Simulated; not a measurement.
# Ag4, r2SCAN: a self-consistent calculation at fixed positions

Program: an electronic-structure code (development build), plane waves with its own PAW datasets. The cell is a crystal's, with a point defect. It was generated, and needn't be a real material.

## Input

Lengths are in Å, energies in eV and positions fractional. Keys for the starting density, mixing and convergence are left out.

```yaml
crystal:
  lattice:
    - [-0.049172, 0.167655, 3.980448]
    - [3.141579, -3.335167, 1.815051]
    - [3.254468, 3.398884, -1.894503]
  atoms:
    - { symbol: Ag, position: [0.382329, 0.803797, 0.586824] }
    - { symbol: Ag, position: [0.233481, 0.333784, 0.778353] }
    - { symbol: Ag, position: [0.542515, 0.247296, 0.330089] }
    - { symbol: Ag, position: [0.813641, 0.56103, 0.215103] }
kpoints:
  mp_grid: { grid: [5, 4, 4], shift: [0.5, 0.5, 0.0] }
magnetization:
  spin_polarized: false
scf:
  occupations: { method: fermi_dirac, width: 0.0596 }
  lower_state_search: "off"
hamiltonian:
  pseudopotentials: { kind: paw }
  xc: r2scan
basis:
  ecutwfc: 500
```

## Result

- Free energy: -30413.9884 eV per cell, -7603.4971 eV per atom (its zero depends on the PAW datasets)
- Energy extrapolated to zero smearing: -30413.9822 eV per cell
- Valence electrons: 76
- k-points at the start of the run: 40
- Spin: not polarised

Electrons near each atom are the smooth valence density's integral over a sphere (radii in Å: Ag 1.40). The spheres may overlap, only waves up to 11 Å⁻¹ are summed, and the values aren't ionic charges.

| Atom | Electrons |
|---|---|
| Ag 1 | 18.03 |
| Ag 2 | 18.08 |
| Ag 3 | 18.18 |
| Ag 4 | 18.14 |

Long-wave Fourier components of the smooth valence density, as its integral over the cell times exp(-iG·r), in electrons:

| h k l | d, Å | Re | Im |
|---|---|---|---|
| 0 0 1 | 4.734 | -15.0 | -5.56 |
| 0 1 0 | 4.637 | -17.1 | -8.67 |
| 1 0 0 | 3.567 | -17.0 | -6.85 |
| 0 1 -1 | 3.442 | -5.94 | -13.4 |
| 1 0 -1 | 3.413 | -17.3 | 3.98 |
| 1 1 0 | 3.334 | -13.2 | -3.39 |
| 1 1 -1 | 3.324 | -13.4 | 6.29 |
| 0 1 1 | 3.197 | -9.60 | 2.29 |
| 1 -1 0 | 2.498 | -3.96 | -9.74 |
| 1 0 1 | 2.496 | 39.6 | 7.10 |
| 1 -1 -1 | 2.396 | 38.1 | -6.81 |
| 0 0 2 | 2.367 | -19.6 | -1.21 |
| 1 1 1 | 2.366 | -5.49 | 0.17 |
| 1 1 -2 | 2.355 | 37.0 | -5.40 |

This state isn't known to be the ground state.
